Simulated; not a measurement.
# CoFe, PBE: a self-consistent calculation at fixed positions

Program: an electronic-structure code (development build), plane waves with its own PAW datasets. The cell is a known structure type with other elements put in, at an estimated volume. It was generated, and needn't be a real material.

## Input

Lengths are in Å, energies in eV and positions fractional. Keys for the starting density, mixing and convergence are left out.

```yaml
crystal:
  lattice:
    - [2.43323058, 0.0, 0.0]
    - [0.0, 2.43323058, 0.0]
    - [0.0, 0.0, 3.44110768]
  atoms:
    - { symbol: Co, position: [0.0, 0.0, 0.0], spin: 2.09, spin_axis: [-0.78423, 0.60294, -0.14644] }
    - { symbol: Fe, position: [0.5, 0.5, 0.5], spin: 2.79, spin_axis: [-0.36664, -0.64071, -0.67458] }
kpoints:
  mp_grid: { grid: [7, 7, 5], shift: [0.5, 0.5, 0.0] }
magnetization:
  noncollinear: true
  spin_orbit: false
scf:
  occupations: { method: fermi_dirac }
hamiltonian:
  pseudopotentials: { kind: paw }
  xc: pbe
basis:
  ecutwfc: 420
```

## Result

The moments were held by a constraint that the input above leaves out: spin_locking {"lock_directions": true}.

- Free energy: -9606.4179 eV per cell, -4803.2090 eV per atom (its zero depends on the PAW datasets)
- Energy extrapolated to zero smearing: -9606.3625 eV per cell
- Valence electrons: 33
- k-points at the start of the run: 30
- Spin: spinor wavefunctions
- Total spin moment of the cell: about (-0.6, -1.1, -1.1) μB

Electrons near each atom are the smooth valence density's integral over a sphere (radii in Å: Co 1.39, Fe 1.40). The spheres may overlap, only waves up to 11 Å⁻¹ are summed, and the values aren't ionic charges. The spin moments are the program's own, under a smooth weight round each atom that overlaps its neighbours', so an atom can show some of a neighbour's spin and they needn't add up to the total.

| Atom | Electrons | Spin moment (x, y, z), μB |
|---|---|---|
| Co 1 | 17.44 | -0.02, -0.03, -0.03 |
| Fe 2 | 16.46 | -0.59, -1.03, -1.09 |

Long-wave Fourier components of the smooth valence density, as its integral over the cell times exp(-iG·r), in electrons:

| h k l | d, Å | Re | Im |
|---|---|---|---|
| 0 0 1 | 3.441 | 1.15 | 0.00 |
| 0 1 0 | 2.433 | 1.19 | 0.00 |
| 1 0 0 | 2.433 | 1.19 | 0.00 |
| 0 1 1 | 1.987 | 17.7 | 0.00 |
| 0 1 -1 | 1.987 | 17.7 | 0.00 |
| 1 0 1 | 1.987 | 17.7 | 0.00 |
| 1 0 -1 | 1.987 | 17.7 | 0.00 |
| 1 1 0 | 1.721 | 15.3 | 0.00 |
| 1 -1 0 | 1.721 | 15.3 | 0.00 |
| 0 0 2 | 1.721 | 15.3 | 0.00 |
| 1 1 1 | 1.539 | 1.16 | 0.00 |
| 1 1 -1 | 1.539 | 1.16 | 0.00 |
| 1 -1 1 | 1.539 | 1.16 | 0.00 |
| 1 -1 -1 | 1.539 | 1.16 | 0.00 |
